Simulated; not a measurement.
# Pd2Dy, a composed functional: a self-consistent calculation at fixed positions

Program: an electronic-structure code (development build), plane waves with its own PAW datasets. The cell matches entry 1542024 of the Crystallography Open Database, at 0.980 times its volume per atom.

## Input

Lengths are in Å, energies in eV and positions fractional. Keys for the starting density, mixing and convergence are left out.

```yaml
crystal:
  lattice:
    - [-2.00761783, 2.00761783, 4.88940869]
    - [2.00761783, -2.00761783, 4.88940869]
    - [2.00761783, 2.00761783, -4.88940869]
  atoms:
    - { symbol: Pd, position: [0.75, 0.25, 0.5] }
    - { symbol: Pd, position: [0.25, 0.75, 0.5] }
    - { symbol: Dy, position: [0.0, 0.0, 0.0] }
kpoints:
  mp_grid: { grid: [5, 5, 6], shift: [0.0, 0.0, 0.0] }
magnetization:
  spin_polarized: false
scf:
  occupations: { method: fermi_dirac }
hamiltonian:
  pseudopotentials: { kind: paw }
  xc: { exchange: { pbe: 0.61, slater: 0.39 }, correlation: lda }
basis:
  ecutwfc: 420
```

## Result

- Free energy: -24475.0351 eV per cell, -8158.3450 eV per atom (its zero depends on the PAW datasets)
- Energy extrapolated to zero smearing: -24474.5954 eV per cell
- Valence electrons: 56
- k-points at the start of the run: 48
- Spin: not polarised

Electrons near each atom are the smooth valence density's integral over a sphere (radii in Å: Pd 1.40, Dy 1.40). The spheres may overlap, only waves up to 11 Å⁻¹ are summed, and the values aren't ionic charges.

| Atom | Electrons |
|---|---|
| Pd 1 | 17.18 |
| Pd 2 | 17.18 |
| Dy 3 | 17.80 |

Long-wave Fourier components of the smooth valence density, as its integral over the cell times exp(-iG·r), in electrons:

| h k l | d, Å | Re | Im |
|---|---|---|---|
| 1 1 -1 | 4.889 | -14.2 | 0.00 |
| 0 1 0 | 3.714 | 14.4 | 0.00 |
| 0 1 -1 | 3.714 | 14.4 | 0.00 |
| 1 0 0 | 3.714 | 14.4 | 0.00 |
| 1 0 -1 | 3.714 | 14.4 | 0.00 |
| 0 0 1 | 2.839 | -9.98 | 0.00 |
| 1 -1 0 | 2.839 | -9.99 | 0.00 |
| 1 2 -2 | 2.531 | 11.1 | 0.00 |
| 1 2 -1 | 2.531 | 11.1 | 0.00 |
| 2 1 -1 | 2.531 | 11.1 | 0.00 |
| 2 1 -2 | 2.531 | 11.1 | 0.00 |
| 0 2 -1 | 2.455 | 30.2 | 0.00 |
| 1 1 0 | 2.455 | 30.2 | 0.00 |
| 1 1 -2 | 2.455 | 30.2 | 0.00 |

This state isn't known to be the ground state.
